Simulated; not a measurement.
# ReErSr2N6, r2SCAN +U: a self-consistent calculation at fixed positions

Program: an electronic-structure code (development build), plane waves with its own PAW datasets. The cell is a known structure type with other elements put in, at an estimated volume. It was generated, and needn't be a real material.

## Input

Lengths are in Å, energies in eV and positions fractional. Keys for the starting density, mixing and convergence are left out.

```yaml
crystal:
  lattice:
    - [0.0, 4.083499, 4.083499]
    - [4.083499, 0.0, 4.083499]
    - [4.083499, 4.083499, 0.0]
  symmetry: { detect: false, time_reversal: true }
  atoms:
    - { symbol: Re, position: [0.0, 0.0, 0.0] }
    - { symbol: Er, position: [0.5, 0.5, 0.5] }
    - { symbol: Sr, position: [0.25, 0.25, 0.25] }
    - { symbol: Sr, position: [0.75, 0.75, 0.75] }
    - { symbol: "N", position: [0.75, 0.25, 0.25] }
    - { symbol: "N", position: [0.25, 0.75, 0.25] }
    - { symbol: "N", position: [0.25, 0.75, 0.75] }
    - { symbol: "N", position: [0.75, 0.25, 0.75] }
    - { symbol: "N", position: [0.25, 0.25, 0.75] }
    - { symbol: "N", position: [0.75, 0.75, 0.25] }
kpoints:
  mp_grid: { grid: [4, 4, 4], shift: [0.0, 0.0, 0.0] }
magnetization:
  spin_polarized: false
scf:
  occupations: { method: fermi_dirac }
hamiltonian:
  pseudopotentials: { kind: paw }
  xc: r2scan
  hubbard:
    projectors: all-electron-ortho-atomic
    sites: [{ species: Er, l: f, u_eff: 3.67 }]
basis:
  ecutwfc: 500
```

## Result

- Free energy: -32396.1593 eV per cell, -3239.6159 eV per atom (its zero depends on the PAW datasets)
- Energy extrapolated to zero smearing: -32396.0586 eV per cell
- Valence electrons: 87
- k-points at the start of the run: 36
- Spin: not polarised

Electrons near each atom are the smooth valence density's integral over a sphere (radii in Å: Re 1.40, Er 1.40, Sr 1.40, N 1.02). The spheres may overlap, only waves up to 11 Å⁻¹ are summed, and the values aren't ionic charges.

| Atom | Electrons |
|---|---|
| Re 1 | 14.02 |
| Er 2 | 21.22 |
| Sr 3 | 8.03 |
| Sr 4 | 8.03 |
| N 5 | 4.82 |
| N 6 | 4.83 |
| N 7 | 4.82 |
| N 8 | 4.83 |
| N 9 | 4.83 |
| N 10 | 4.83 |

Eigenvalues of the Hubbard occupation matrices (for one spin):

- Er 2 4f: 0.28 0.28 0.98 0.99 0.99 0.99 1.00

Long-wave Fourier components of the smooth valence density, as its integral over the cell times exp(-iG·r), in electrons:

| h k l | d, Å | Re | Im |
|---|---|---|---|
| 0 0 1 | 4.715 | -6.85 | 0.00 |
| 0 1 0 | 4.715 | -6.85 | 0.00 |
| 1 0 0 | 4.715 | -6.85 | 0.00 |
| 1 1 1 | 4.715 | -6.85 | 0.00 |
| 0 1 1 | 4.083 | 23.3 | 0.00 |
| 1 0 1 | 4.083 | 23.3 | 0.00 |
| 1 1 0 | 4.083 | 23.3 | 0.00 |
| 0 1 -1 | 2.888 | 24.0 | 0.00 |
| 1 0 -1 | 2.888 | 24.0 | 0.00 |
| 1 1 2 | 2.888 | 24.0 | 0.00 |
| 1 2 1 | 2.888 | 24.0 | 0.00 |
| 1 -1 0 | 2.888 | 24.0 | 0.00 |
| 2 1 1 | 2.888 | 24.0 | 0.00 |
| 0 1 2 | 2.462 | -6.11 | 0.00 |

This state isn't known to be the ground state.
